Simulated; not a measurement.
# DySi2Pd2, PBE: a self-consistent calculation at fixed positions

Program: an electronic-structure code (development build), plane waves with its own PAW datasets. The cell is a known structure type with other elements put in, then strained and with its atoms displaced. It was generated, and needn't be a real material.

## Input

Lengths are in Å, energies in eV and positions fractional. Keys for the starting density, mixing and convergence are left out.

```yaml
crystal:
  lattice:
    - [-0.017799, 4.292747, -0.01822]
    - [4.220336, -0.017799, 0.01773]
    - [2.080275, 2.159048, -4.89225]
  atoms:
    - { symbol: Dy, position: [0.942491, 0.989505, 0.015896] }
    - { symbol: Si, position: [0.419884, 0.369666, 0.166106] }
    - { symbol: Si, position: [0.541394, 0.576116, 0.823689] }
    - { symbol: Pd, position: [0.738332, 0.290971, 0.465021] }
    - { symbol: Pd, position: [0.222534, 0.74331, 0.542956] }
kpoints:
  mp_grid: { grid: [5, 5, 4], shift: [0.0, 0.0, 0.0] }
magnetization:
  spin_polarized: false
scf:
  occupations: { method: fermi_dirac }
  lower_state_search: "off"
hamiltonian:
  pseudopotentials: { kind: paw }
  xc: pbe
basis:
  ecutwfc: 420
```

## Result

- Free energy: -25818.6834 eV per cell, -5163.7367 eV per atom (its zero depends on the PAW datasets)
- Energy extrapolated to zero smearing: -25818.2763 eV per cell
- Valence electrons: 64
- k-points at the start of the run: 51
- Spin: not polarised

Electrons near each atom are the smooth valence density's integral over a sphere (radii in Å: Dy 1.40, Si 1.40, Pd 1.40). The spheres may overlap, only waves up to 11 Å⁻¹ are summed, and the values aren't ionic charges.

| Atom | Electrons |
|---|---|
| Dy 1 | 17.89 |
| Si 2 | 4.13 |
| Si 3 | 4.15 |
| Pd 4 | 17.29 |
| Pd 5 | 17.32 |

Long-wave Fourier components of the smooth valence density, as its integral over the cell times exp(-iG·r), in electrons:

| h k l | d, Å | Re | Im |
|---|---|---|---|
| 0 0 1 | 4.892 | -10.6 | -0.82 |
| 1 0 1 | 3.943 | 16.8 | 3.94 |
| 1 0 0 | 3.918 | 11.6 | 5.00 |
| 0 1 0 | 3.887 | 7.58 | 0.87 |
| 0 1 1 | 3.863 | 8.70 | -0.87 |
| 1 -1 0 | 3.022 | -8.33 | -1.75 |
| 1 1 1 | 2.997 | -9.16 | 5.04 |
| 1 0 2 | 2.608 | 2.43 | 1.20 |
| 0 1 -1 | 2.591 | 18.9 | 1.20 |
| 1 0 -1 | 2.586 | 3.81 | 4.12 |
| 1 -1 1 | 2.585 | 30.2 | 6.10 |
| 0 1 2 | 2.570 | 17.5 | -2.65 |
| 1 -1 -1 | 2.557 | 30.5 | 9.25 |
| 1 1 2 | 2.555 | 30.7 | 2.06 |

This state isn't known to be the ground state.
